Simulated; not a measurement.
# Li3PO, Hartree-Fock: a self-consistent calculation at fixed positions

Program: an electronic-structure code (development build), plane waves with its own PAW datasets. The cell is a known structure type with other elements put in, at an estimated volume. It was generated, and needn't be a real material.

## Input

Lengths are in Å, energies in eV and positions fractional. Keys for the starting density, mixing and convergence are left out.

```yaml
crystal:
  lattice:
    - [3.749318, 0.0, 0.0]
    - [0.0, 3.749318, 0.0]
    - [0.0, 0.0, 3.749318]
  atoms:
    - { symbol: Li, position: [0.5, 0.0, 0.0] }
    - { symbol: Li, position: [0.0, 0.5, 0.0] }
    - { symbol: Li, position: [0.0, 0.0, 0.5] }
    - { symbol: P, position: [0.5, 0.5, 0.5] }
    - { symbol: O, position: [0.0, 0.0, 0.0] }
kpoints:
  mp_grid: { grid: [3, 3, 3], shift: [0, 0, 0] }
magnetization:
  spin_polarized: false
scf:
  occupations: { method: cold, width: 0.0414 }
hamiltonian:
  pseudopotentials: { kind: paw }
  xc: hf
basis:
  ecutwfc: 420
```

## Result

The hybrid ran on the mesh above. Its free energy and density were then corrected to a 5×5×5 mesh, by adding the change that a PBE run showed between the two meshes.

- Free energy: -1911.5793 eV per cell, -382.3159 eV per atom (its zero depends on the PAW datasets)
- Valence electrons: 20
- k-points at the start of the run: 4
- Spin: not polarised

Electrons near each atom are the smooth valence density's integral over a sphere (radii in Å: Li 1.40, P 1.39, O 0.95). The spheres may overlap, only waves up to 11 Å⁻¹ are summed, and the values aren't ionic charges.

| Atom | Electrons |
|---|---|
| Li 1 | 3.77 |
| Li 2 | 3.77 |
| Li 3 | 3.77 |
| P 4 | 4.10 |
| O 5 | 5.83 |

Long-wave Fourier components of the smooth valence density, as its integral over the cell times exp(-iG·r), in electrons:

| h k l | d, Å | Re | Im |
|---|---|---|---|
| 0 0 1 | 3.749 | 4.88 | 0.00 |
| 0 1 0 | 3.749 | 4.88 | 0.00 |
| 1 0 0 | 3.749 | 4.88 | 0.00 |
| 0 1 1 | 2.651 | 3.70 | 0.00 |
| 0 1 -1 | 2.651 | 3.70 | 0.00 |
| 1 0 1 | 2.651 | 3.70 | 0.00 |
| 1 0 -1 | 2.651 | 3.70 | 0.00 |
| 1 1 0 | 2.651 | 3.70 | 0.00 |
| 1 -1 0 | 2.651 | 3.70 | 0.00 |
| 1 1 1 | 2.165 | -1.75 | 0.00 |
| 1 1 -1 | 2.165 | -1.75 | 0.00 |
| 1 -1 1 | 2.165 | -1.75 | 0.00 |
| 1 -1 -1 | 2.165 | -1.75 | 0.00 |
| 0 0 2 | 1.875 | 7.28 | 0.00 |

This state isn't known to be the ground state.
